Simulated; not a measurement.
# Ge2Pr2, PBE: a self-consistent calculation at fixed positions

Program: an electronic-structure code (development build), plane waves with its own PAW datasets. The cell is strained, with displaced atoms. It was generated, and needn't be a real material.

## Input

Lengths are in Å, energies in eV and positions fractional. Keys for the starting density, mixing and convergence are left out.

```yaml
crystal:
  lattice:
    - [4.357792, 0.019145, -0.014117]
    - [2.155151, -5.5419, 0.052679]
    - [0.012823, 0.043751, -4.118446]
  atoms:
    - { symbol: Ge, position: [0.098047, 0.846609, 0.786142] }
    - { symbol: Ge, position: [0.911147, 0.157862, 0.223131] }
    - { symbol: Pr, position: [0.400704, 0.264412, 0.715418] }
    - { symbol: Pr, position: [0.663658, 0.702274, 0.257795] }
kpoints:
  mp_grid: { grid: [5, 3, 5], shift: [0.0, 0.5, 0.0] }
magnetization:
  spin_polarized: true
scf:
  occupations: { method: gaussian, width: 0.2344 }
hamiltonian:
  pseudopotentials: { kind: paw }
  xc: pbe
basis:
  ecutwfc: 420
```

## Result

- Free energy: -22462.0145 eV per cell, -5615.5036 eV per atom (its zero depends on the PAW datasets)
- Energy extrapolated to zero smearing: -22461.8438 eV per cell
- Valence electrons: 54
- k-points at the start of the run: 38
- Spin: collinear
- Total spin moment of the cell: about 5.2 μB

Electrons near each atom are the smooth valence density's integral over a sphere (radii in Å: Ge 1.40, Pr 1.40). The spheres may overlap, only waves up to 11 Å⁻¹ are summed, and the values aren't ionic charges. The spin moments are the program's own, from other spheres that don't overlap.

| Atom | Electrons | Spin moment, μB |
|---|---|---|
| Ge 1 | 13.06 | -0.01 |
| Ge 2 | 13.10 | -0.01 |
| Pr 3 | 10.51 | 2.17 |
| Pr 4 | 10.48 | 2.22 |

Long-wave Fourier components of the smooth valence density, as the integral over the cell of the density times exp(-iG·r), in electrons:

| h k l | d, Å | Re | Im |
|---|---|---|---|
| 0 1 0 | 5.550 | 10.1 | -0.60 |
| 0 0 1 | 4.118 | 2.36 | -0.31 |
| 1 0 0 | 4.068 | 8.13 | 1.65 |
| 1 1 0 | 4.045 | 11.4 | 0.03 |
| 0 1 -1 | 3.341 | 6.82 | 0.03 |
| 0 1 1 | 3.274 | -2.08 | 3.02 |
| 1 0 1 | 2.914 | 22.2 | -1.82 |
| 1 1 -1 | 2.888 | 19.7 | -1.81 |
| 1 1 1 | 2.882 | -11.2 | 0.37 |
| 1 0 -1 | 2.874 | -13.6 | 1.88 |
| 1 -1 0 | 2.833 | 8.38 | -2.64 |
| 1 2 0 | 2.809 | 12.9 | -0.14 |
| 0 2 0 | 2.775 | -16.2 | -1.72 |
| 1 -1 1 | 2.356 | 19.0 | -1.37 |

This state isn't known to be the ground state. An open f shell has many self-consistent states, and a run often ends in a higher one.
